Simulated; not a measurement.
# Y2Hg3H, a composed functional: a self-consistent calculation at fixed positions

Program: an electronic-structure code (development build), plane waves with its own PAW datasets. The cell is a crystal's, with a point defect. It was generated, and needn't be a real material.

## Input

Lengths are in Å, energies in eV and positions fractional. Keys for the starting density, mixing and convergence are left out.

```yaml
crystal:
  lattice:
    - [4.681407, 0.075163, 0.050502]
    - [-2.27561, 3.92122, -0.012906]
    - [0.074859, 0.02113, 6.539417]
  atoms:
    - { symbol: "Y", position: [0.086208, 0.01098, 0.043702] }
    - { symbol: "Y", position: [0.048792, 0.936775, 0.504663] }
    - { symbol: Hg, position: [0.388161, 0.694709, 0.228234] }
    - { symbol: Hg, position: [0.37188, 0.632561, 0.781709] }
    - { symbol: Hg, position: [0.636898, 0.275538, 0.24624] }
    - { symbol: H, position: [0.697256, 0.304569, 0.751517] }
kpoints:
  mp_grid: { grid: [5, 5, 3], shift: [0.5, 0.5, 0.5] }
magnetization:
  spin_polarized: false
scf:
  occupations: { method: methfessel_paxton, width: 0.0997 }
  lower_state_search: "off"
hamiltonian:
  pseudopotentials: { kind: paw }
  xc: { exchange: r2scan, correlation: pbesol }
total_charge: 1
basis:
  ecutwfc: 500
```

## Result

- Free energy: -49287.9701 eV per cell, -8214.6617 eV per atom (its zero depends on the PAW datasets)
- Energy extrapolated to zero smearing: -49287.9692 eV per cell
- Valence electrons: 82
- k-points at the start of the run: 38
- Spin: not polarised

Electrons near each atom are the smooth valence density's integral over a sphere (radii in Å: Y 1.40, Hg 1.40, H 0.66). The spheres may overlap, only waves up to 11 Å⁻¹ are summed, and the values aren't ionic charges.

| Atom | Electrons |
|---|---|
| Y 1 | 8.99 |
| Y 2 | 8.76 |
| Hg 3 | 19.11 |
| Hg 4 | 18.61 |
| Hg 5 | 19.07 |
| H 6 | 0.51 |

Long-wave Fourier components of the smooth valence density, as its integral over the cell times exp(-iG·r), in electrons:

| h k l | d, Å | Re | Im |
|---|---|---|---|
| 0 0 1 | 6.538 | 6.12 | -19.4 |
| 1 0 0 | 4.086 | -20.0 | -14.4 |
| 1 -1 0 | 3.972 | -5.42 | 9.62 |
| 0 1 0 | 3.957 | -4.95 | 11.8 |
| 1 0 1 | 3.500 | 5.62 | 4.44 |
| 1 0 -1 | 3.431 | -14.1 | -12.6 |
| 1 -1 1 | 3.418 | -11.9 | 16.2 |
| 0 1 1 | 3.394 | -12.4 | -3.29 |
| 0 1 -1 | 3.377 | 7.85 | 4.78 |
| 1 -1 -1 | 3.371 | 10.9 | -5.23 |
| 0 0 2 | 3.269 | -28.9 | -2.38 |
| 1 0 2 | 2.581 | 29.6 | -0.52 |
| 1 -1 2 | 2.544 | 15.0 | -16.3 |
| 0 1 2 | 2.527 | 18.4 | -8.52 |

This state isn't known to be the ground state.
